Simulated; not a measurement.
# Ge2F2Y2, r2SCAN: a self-consistent calculation at fixed positions

Program: an electronic-structure code (development build), plane waves with its own PAW datasets. The cell is a known structure type with other elements put in, at an estimated volume. It was generated, and needn't be a real material.

## Input

Lengths are in Å, energies in eV and positions fractional. Keys for the starting density, mixing and convergence are left out.

```yaml
crystal:
  lattice:
    - [0.0, 3.98624, 0.0]
    - [3.98624, 0.0, 0.0]
    - [1.99312, 1.99312, -7.51075]
  atoms:
    - { symbol: Ge, position: [0.136, 0.136, 0.728] }
    - { symbol: Ge, position: [0.864, 0.864, 0.272] }
    - { symbol: F, position: [0.5, 0.0, 0.0] }
    - { symbol: F, position: [0.0, 0.5, 0.0] }
    - { symbol: "Y", position: [0.333, 0.333, 0.334] }
    - { symbol: "Y", position: [0.667, 0.667, 0.666] }
kpoints:
  mp_grid: { grid: [5, 5, 3], shift: [0.5, 0.5, 0.0] }
magnetization:
  spin_polarized: false
scf:
  occupations: { method: fermi_dirac, width: 0.0757 }
  lower_state_search: "off"
hamiltonian:
  pseudopotentials: { kind: paw }
  xc: r2scan
basis:
  ecutwfc: 500
```

## Result

- Free energy: -17944.8169 eV per cell, -2990.8028 eV per atom (its zero depends on the PAW datasets)
- Energy extrapolated to zero smearing: -17944.7737 eV per cell
- Valence electrons: 64
- k-points at the start of the run: 24
- Spin: not polarised

Electrons near each atom are the smooth valence density's integral over a sphere (radii in Å: Ge 1.40, F 0.96, Y 1.40). The spheres may overlap, only waves up to 11 Å⁻¹ are summed, and the values aren't ionic charges.

| Atom | Electrons |
|---|---|
| Ge 1 | 12.80 |
| Ge 2 | 12.80 |
| F 3 | 6.59 |
| F 4 | 6.59 |
| Y 5 | 8.82 |
| Y 6 | 8.82 |

Long-wave Fourier components of the smooth valence density, as its integral over the cell times exp(-iG·r), in electrons:

| h k l | d, Å | Re | Im |
|---|---|---|---|
| 0 0 1 | 7.511 | 0.46 | 0.00 |
| 0 1 0 | 3.853 | 7.74 | 0.00 |
| 0 1 1 | 3.853 | 7.74 | 0.00 |
| 1 0 0 | 3.853 | 7.74 | 0.00 |
| 1 0 1 | 3.853 | 7.74 | 0.00 |
| 0 0 2 | 3.755 | -15.0 | 0.00 |
| 0 1 2 | 3.119 | -5.77 | 0.00 |
| 0 1 -1 | 3.119 | -5.76 | 0.00 |
| 1 0 2 | 3.119 | -5.77 | 0.00 |
| 1 0 -1 | 3.119 | -5.76 | 0.00 |
| 1 1 1 | 2.819 | 17.2 | 0.00 |
| 1 -1 0 | 2.819 | 17.2 | 0.00 |
| 1 1 0 | 2.639 | -17.1 | 0.00 |
| 1 1 2 | 2.639 | -17.1 | 0.00 |

This state isn't known to be the ground state.
